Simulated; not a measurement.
# Se8Y6, r2SCAN: a self-consistent calculation at fixed positions

Program: an electronic-structure code (development build), plane waves with its own PAW datasets. The cell is a known structure type with other elements put in, at an estimated volume. It was generated, and needn't be a real material.

## Input

Lengths are in Å, energies in eV and positions fractional. Keys for the starting density, mixing and convergence are left out.

```yaml
crystal:
  lattice:
    - [-4.393501, 4.393501, 4.393501]
    - [4.393501, -4.393501, 4.393501]
    - [4.393501, 4.393501, -4.393501]
  atoms:
    - { symbol: Se, position: [0.15, 0.15, 0.15] }
    - { symbol: Se, position: [0.85, 0.5, 0.0] }
    - { symbol: Se, position: [0.5, 0.0, 0.35] }
    - { symbol: Se, position: [0.0, 0.85, 0.5] }
    - { symbol: Se, position: [0.35, 0.5, 0.0] }
    - { symbol: Se, position: [0.65, 0.65, 0.65] }
    - { symbol: Se, position: [0.0, 0.35, 0.5] }
    - { symbol: Se, position: [0.5, 0.0, 0.85] }
    - { symbol: "Y", position: [0.25, 0.625, 0.375] }
    - { symbol: "Y", position: [0.375, 0.25, 0.625] }
    - { symbol: "Y", position: [0.75, 0.875, 0.125] }
    - { symbol: "Y", position: [0.125, 0.75, 0.875] }
    - { symbol: "Y", position: [0.625, 0.375, 0.25] }
    - { symbol: "Y", position: [0.875, 0.125, 0.75] }
kpoints:
  mp_grid: { grid: [3, 3, 3], shift: [0.5, 0.5, 0.5] }
magnetization:
  spin_polarized: false
scf:
  occupations: { method: gaussian, width: 0.2227 }
  lower_state_search: "off"
hamiltonian:
  pseudopotentials: { kind: paw }
  xc: r2scan
basis:
  ecutwfc: 500
```

## Result

- Free energy: -67012.0888 eV per cell, -4786.5778 eV per atom (its zero depends on the PAW datasets)
- Energy extrapolated to zero smearing: -67011.9666 eV per cell
- Valence electrons: 194
- k-points at the start of the run: 4
- Spin: not polarised

Electrons near each atom are the smooth valence density's integral over a sphere (radii in Å: Se 1.40, Y 1.40). The spheres may overlap, only waves up to 11 Å⁻¹ are summed, and the values aren't ionic charges.

| Atom | Electrons |
|---|---|
| Se 1 | 15.18 |
| Se 2 | 15.18 |
| Se 3 | 15.18 |
| Se 4 | 15.18 |
| Se 5 | 15.18 |
| Se 6 | 15.18 |
| Se 7 | 15.18 |
| Se 8 | 15.18 |
| Y 9 | 8.74 |
| Y 10 | 8.74 |
| Y 11 | 8.74 |
| Y 12 | 8.74 |
| Y 13 | 8.74 |
| Y 14 | 8.74 |

Long-wave Fourier components of the smooth valence density, as its integral over the cell times exp(-iG·r), in electrons:

| h k l | d, Å | Re | Im |
|---|---|---|---|
| 1 0 -2 | 3.587 | 19.3 | 5.59 |
| 1 -2 0 | 3.587 | -19.3 | -5.59 |
| 2 -1 -1 | 3.587 | 19.3 | -5.59 |
| 0 1 1 | 3.587 | -19.3 | -5.59 |
| 0 1 -2 | 3.587 | -19.3 | -5.59 |
| 1 1 -2 | 3.587 | 19.3 | 5.59 |
| 1 -2 1 | 3.587 | 19.3 | 5.59 |
| 2 0 -1 | 3.587 | -19.3 | 5.59 |
| 2 -1 0 | 3.587 | 19.3 | -5.59 |
| 0 2 -1 | 3.587 | 19.3 | -5.59 |
| 1 0 1 | 3.587 | -19.3 | -5.59 |
| 1 1 0 | 3.587 | -19.3 | -5.59 |
| 2 0 -2 | 3.107 | 20.3 | 0.00 |
| 2 -2 0 | 3.107 | 20.3 | 0.00 |

This state isn't known to be the ground state.
